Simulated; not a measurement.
# Pd3BLu, a composed functional: a self-consistent calculation at fixed positions

Program: an electronic-structure code (development build), plane waves with its own PAW datasets. The cell is a known structure type with other elements put in, at an estimated volume. It was generated, and needn't be a real material.

## Input

Lengths are in Å, energies in eV and positions fractional. Keys for the starting density, mixing and convergence are left out.

```yaml
crystal:
  lattice:
    - [4.22933633, 0.0, 0.0]
    - [0.0, 4.22933633, 0.0]
    - [0.0, 0.0, 4.22933633]
  atoms:
    - { symbol: Pd, position: [0.0, 0.5, 0.5] }
    - { symbol: Pd, position: [0.5, 0.0, 0.5] }
    - { symbol: Pd, position: [0.5, 0.5, 0.0] }
    - { symbol: B, position: [0.5, 0.5, 0.5] }
    - { symbol: Lu, position: [0.0, 0.0, 0.0] }
kpoints:
  mp_grid: { grid: [4, 4, 4], shift: [0.0, 0.0, 0.0] }
magnetization:
  spin_polarized: false
scf:
  occupations: { method: gaussian, width: 0.0138 }
  lower_state_search: "off"
hamiltonian:
  pseudopotentials: { kind: paw }
  xc: { exchange: b88, correlation: pbe }
basis:
  ecutwfc: 420
```

## Result

- Free energy: -35898.2314 eV per cell, -7179.6463 eV per atom (its zero depends on the PAW datasets)
- Energy extrapolated to zero smearing: -35898.2301 eV per cell
- Valence electrons: 82
- k-points at the start of the run: 10
- Spin: not polarised

Electrons near each atom are the smooth valence density's integral over a sphere (radii in Å: Pd 1.40, B 1.15, Lu 1.40). The spheres may overlap, only waves up to 11 Å⁻¹ are summed, and the values aren't ionic charges.

| Atom | Electrons |
|---|---|
| Pd 1 | 17.54 |
| Pd 2 | 17.54 |
| Pd 3 | 17.54 |
| B 4 | 3.23 |
| Lu 5 | 22.86 |

Long-wave Fourier components of the smooth valence density, as its integral over the cell times exp(-iG·r), in electrons:

| h k l | d, Å | Re | Im |
|---|---|---|---|
| 0 0 1 | 4.229 | 3.82 | 0.00 |
| 0 1 0 | 4.229 | 3.82 | 0.00 |
| 1 0 0 | 4.229 | 3.82 | 0.00 |
| 0 1 1 | 2.991 | 6.80 | 0.00 |
| 0 1 -1 | 2.991 | 6.80 | 0.00 |
| 1 0 1 | 2.991 | 6.80 | 0.00 |
| 1 0 -1 | 2.991 | 6.80 | 0.00 |
| 1 1 0 | 2.991 | 6.80 | 0.00 |
| 1 -1 0 | 2.991 | 6.80 | 0.00 |
| 1 1 1 | 2.442 | 42.7 | 0.00 |
| 1 1 -1 | 2.442 | 42.7 | 0.00 |
| 1 -1 1 | 2.442 | 42.7 | 0.00 |
| 1 -1 -1 | 2.442 | 42.7 | 0.00 |
| 0 0 2 | 2.115 | 37.8 | 0.00 |

This state isn't known to be the ground state.
